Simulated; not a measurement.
# Zn7S8, PBE: a self-consistent calculation at fixed positions

Program: an electronic-structure code (development build), plane waves with its own PAW datasets. The cell is a crystal's, with a point defect. It was generated, and needn't be a real material.

## Input

Lengths are in Å, energies in eV and positions fractional. Keys for the starting density, mixing and convergence are left out.

```yaml
crystal:
  lattice:
    - [0.0, 5.41596437, 5.41596437]
    - [5.41596437, 0.0, 5.41596437]
    - [5.41596437, 5.41596437, 0.0]
  atoms:
    - { symbol: Zn, position: [0.0, 0.0, 0.5] }
    - { symbol: Zn, position: [0.0, 0.5, 0.0] }
    - { symbol: Zn, position: [0.0, 0.5, 0.5] }
    - { symbol: Zn, position: [0.5, 0.0, 0.0] }
    - { symbol: Zn, position: [0.5, 0.0, 0.5] }
    - { symbol: Zn, position: [0.5, 0.5, 0.0] }
    - { symbol: Zn, position: [0.5, 0.5, 0.5] }
    - { symbol: S, position: [0.125, 0.125, 0.125], spin: 0.25 }
    - { symbol: S, position: [0.125, 0.125, 0.625], spin: 0.25 }
    - { symbol: S, position: [0.125, 0.625, 0.125], spin: 0.25 }
    - { symbol: S, position: [0.125, 0.625, 0.625] }
    - { symbol: S, position: [0.625, 0.125, 0.125], spin: 0.25 }
    - { symbol: S, position: [0.625, 0.125, 0.625] }
    - { symbol: S, position: [0.625, 0.625, 0.125] }
    - { symbol: S, position: [0.625, 0.625, 0.625] }
kpoints:
  mp_grid: { grid: [3, 3, 3], shift: [0.0, 0.0, 0.0] }
magnetization:
  spin_polarized: true
scf:
  occupations: { method: fermi_dirac }
hamiltonian:
  pseudopotentials: { kind: paw }
  xc: pbe
basis:
  ecutwfc: 420
total_charge: -1
```

## Result

- Free energy: -30454.0091 eV per cell, -2030.2673 eV per atom (its zero depends on the PAW datasets)
- Energy extrapolated to zero smearing: -30453.9184 eV per cell
- Valence electrons: 133
- k-points at the start of the run: 4
- Spin: collinear, with every site's spin moment under 0.01 μB

Electrons near each atom are the smooth valence density's integral over a sphere (radii in Å: Zn 1.40, S 1.32). The spheres may overlap, only waves up to 11 Å⁻¹ are summed, and the values aren't ionic charges.

| Atom | Electrons |
|---|---|
| Zn 1 | 11.47 |
| Zn 2 | 11.47 |
| Zn 3 | 11.47 |
| Zn 4 | 11.47 |
| Zn 5 | 11.47 |
| Zn 6 | 11.47 |
| Zn 7 | 11.46 |
| S 8 | 5.34 |
| S 9 | 5.34 |
| S 10 | 5.34 |
| S 11 | 5.48 |
| S 12 | 5.34 |
| S 13 | 5.48 |
| S 14 | 5.48 |
| S 15 | 5.48 |

Long-wave Fourier components of the smooth valence density, as its integral over the cell times exp(-iG·r), in electrons:

| h k l | d, Å | Re | Im |
|---|---|---|---|
| 0 0 1 | 6.254 | -10.7 | -0.12 |
| 0 1 0 | 6.254 | -10.7 | -0.12 |
| 1 0 0 | 6.254 | -10.7 | -0.12 |
| 1 1 1 | 6.254 | -10.7 | 0.12 |
| 0 1 1 | 5.416 | -10.5 | 0.00 |
| 1 0 1 | 5.416 | -10.5 | 0.00 |
| 1 1 0 | 5.416 | -10.5 | 0.00 |
| 0 1 -1 | 3.830 | -9.29 | 0.00 |
| 1 0 -1 | 3.830 | -9.29 | 0.00 |
| 1 1 2 | 3.830 | -9.29 | 0.00 |
| 1 -1 0 | 3.830 | -9.29 | 0.00 |
| 1 2 1 | 3.830 | -9.29 | 0.00 |
| 2 1 1 | 3.830 | -9.29 | 0.00 |
| 0 1 2 | 3.266 | -8.72 | 0.07 |

This state isn't known to be the ground state.
